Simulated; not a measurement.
# Cl4Cd2, PBEsol: a self-consistent calculation at fixed positions

Program: an electronic-structure code (development build), plane waves with its own PAW datasets. The cell is a known structure type with other elements put in, then strained and with its atoms displaced. It was generated, and needn't be a real material.

## Input

Lengths are in Å, energies in eV and positions fractional. Keys for the starting density, mixing and convergence are left out.

```yaml
crystal:
  lattice:
    - [1.93563, 3.248551, -0.025247]
    - [-1.929939, 3.245266, -0.056401]
    - [0.098201, -0.148588, 11.869788]
  atoms:
    - { symbol: Cl, position: [0.322208, 0.335217, 0.994268] }
    - { symbol: Cl, position: [0.648607, 0.652321, 0.489976] }
    - { symbol: Cd, position: [0.323666, 0.32032, 0.372571] }
    - { symbol: Cd, position: [0.688762, 0.654933, 0.870918] }
    - { symbol: Cl, position: [0.009989, 0.962187, 0.253752] }
    - { symbol: Cl, position: [0.005653, 0.0336, 0.744682] }
kpoints:
  mp_grid: { grid: [5, 5, 2], shift: [0.0, 0.5, 0.5] }
magnetization:
  spin_polarized: false
scf:
  occupations: { method: fermi_dirac }
  lower_state_search: "off"
hamiltonian:
  pseudopotentials: { kind: paw }
  xc: pbesol
basis:
  ecutwfc: 420
```

## Result

- Free energy: -20617.7859 eV per cell, -3436.2976 eV per atom (its zero depends on the PAW datasets)
- Energy extrapolated to zero smearing: -20617.7859 eV per cell
- Valence electrons: 68
- k-points at the start of the run: 25
- Spin: not polarised

Electrons near each atom are the smooth valence density's integral over a sphere (radii in Å: Cl 1.28, Cd 1.40). The spheres may overlap, only waves up to 11 Å⁻¹ are summed, and the values aren't ionic charges.

| Atom | Electrons |
|---|---|
| Cl 1 | 6.18 |
| Cl 2 | 6.21 |
| Cd 3 | 18.67 |
| Cd 4 | 18.61 |
| Cl 5 | 6.21 |
| Cl 6 | 6.18 |

Long-wave Fourier components of the smooth valence density, as its integral over the cell times exp(-iG·r), in electrons:

| h k l | d, Å | Re | Im |
|---|---|---|---|
| 0 0 1 | 11.866 | -0.52 | -0.05 |
| 0 0 2 | 5.933 | -1.50 | 36.3 |
| 0 0 3 | 3.955 | 0.55 | -0.74 |
| 1 0 0 | 3.324 | -7.88 | -0.32 |
| 0 1 0 | 3.318 | -10.7 | -1.18 |
| 1 1 0 | 3.246 | -12.3 | -1.38 |
| 0 1 -1 | 3.218 | 14.2 | 11.7 |
| 1 0 1 | 3.202 | -17.0 | 11.9 |
| 1 0 -1 | 3.200 | 19.2 | 10.4 |
| 0 1 1 | 3.174 | -16.5 | 9.02 |
| 1 1 -1 | 3.151 | -17.8 | -9.33 |
| 1 1 1 | 3.111 | 16.8 | -8.34 |
| 0 0 4 | 2.966 | -13.1 | -0.70 |
| 0 1 -2 | 2.930 | -10.5 | 13.1 |

This state isn't known to be the ground state.
